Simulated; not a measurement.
# CsTeAg5I2, PBE: a self-consistent calculation at fixed positions

Program: an electronic-structure code (development build), plane waves with its own PAW datasets. The cell is a known structure type with other elements put in, at an estimated volume. It was generated, and needn't be a real material.

## Input

Lengths are in Å, energies in eV and positions fractional. Keys for the starting density, mixing and convergence are left out.

```yaml
crystal:
  lattice:
    - [4.625728, 0.0, 0.0]
    - [0.0, 4.625728, 0.0]
    - [0.0, 0.0, 12.12174]
  atoms:
    - { symbol: Cs, position: [0.5, 0.5, 0.5] }
    - { symbol: Te, position: [0.5, 0.5, 0.0] }
    - { symbol: Ag, position: [0.0, 0.0, 0.0] }
    - { symbol: Ag, position: [0.0, 0.5, 0.1962] }
    - { symbol: Ag, position: [0.5, 0.0, 0.1962] }
    - { symbol: Ag, position: [0.0, 0.5, 0.8038] }
    - { symbol: Ag, position: [0.5, 0.0, 0.8038] }
    - { symbol: I, position: [0.0, 0.0, 0.32073] }
    - { symbol: I, position: [0.0, 0.0, 0.67927] }
kpoints:
  mp_grid: { grid: [4, 4, 2], shift: [0.0, 0.0, 0.0] }
magnetization:
  spin_polarized: false
scf:
  occupations: { method: gaussian, width: 0.03 }
  lower_state_search: "off"
hamiltonian:
  pseudopotentials: { kind: paw }
  xc: pbe
basis:
  ecutwfc: 420
```

## Result

- Free energy: -65629.2532 eV per cell, -7292.1392 eV per atom (its zero depends on the PAW datasets)
- Energy extrapolated to zero smearing: -65629.2512 eV per cell
- Valence electrons: 154
- k-points at the start of the run: 12
- Spin: not polarised

Electrons near each atom are the smooth valence density's integral over a sphere (radii in Å: Cs 1.40, Te 1.40, Ag 1.40, I 1.40). The spheres may overlap, only waves up to 11 Å⁻¹ are summed, and the values aren't ionic charges.

| Atom | Electrons |
|---|---|
| Cs 1 | 6.69 |
| Te 2 | 13.93 |
| Ag 3 | 17.83 |
| Ag 4 | 17.97 |
| Ag 5 | 17.97 |
| Ag 6 | 17.97 |
| Ag 7 | 17.97 |
| I 8 | 15.17 |
| I 9 | 15.17 |

Long-wave Fourier components of the smooth valence density, as its integral over the cell times exp(-iG·r), in electrons:

| h k l | d, Å | Re | Im |
|---|---|---|---|
| 0 0 1 | 12.122 | 36.1 | 0.00 |
| 0 0 2 | 6.061 | -34.1 | 0.00 |
| 0 1 0 | 4.626 | 24.6 | 0.00 |
| 1 0 0 | 4.626 | 24.6 | 0.00 |
| 0 1 1 | 4.322 | -2.74 | 0.00 |
| 0 1 -1 | 4.322 | -2.74 | 0.00 |
| 1 0 1 | 4.322 | -2.74 | 0.00 |
| 1 0 -1 | 4.322 | -2.74 | 0.00 |
| 0 0 3 | 4.041 | -4.69 | 0.00 |
| 0 1 2 | 3.677 | -15.5 | 0.00 |
| 0 1 -2 | 3.677 | -15.5 | 0.00 |
| 1 0 2 | 3.677 | -15.5 | 0.00 |
| 1 0 -2 | 3.677 | -15.5 | 0.00 |
| 1 1 0 | 3.271 | -4.92 | 0.00 |

This state isn't known to be the ground state.
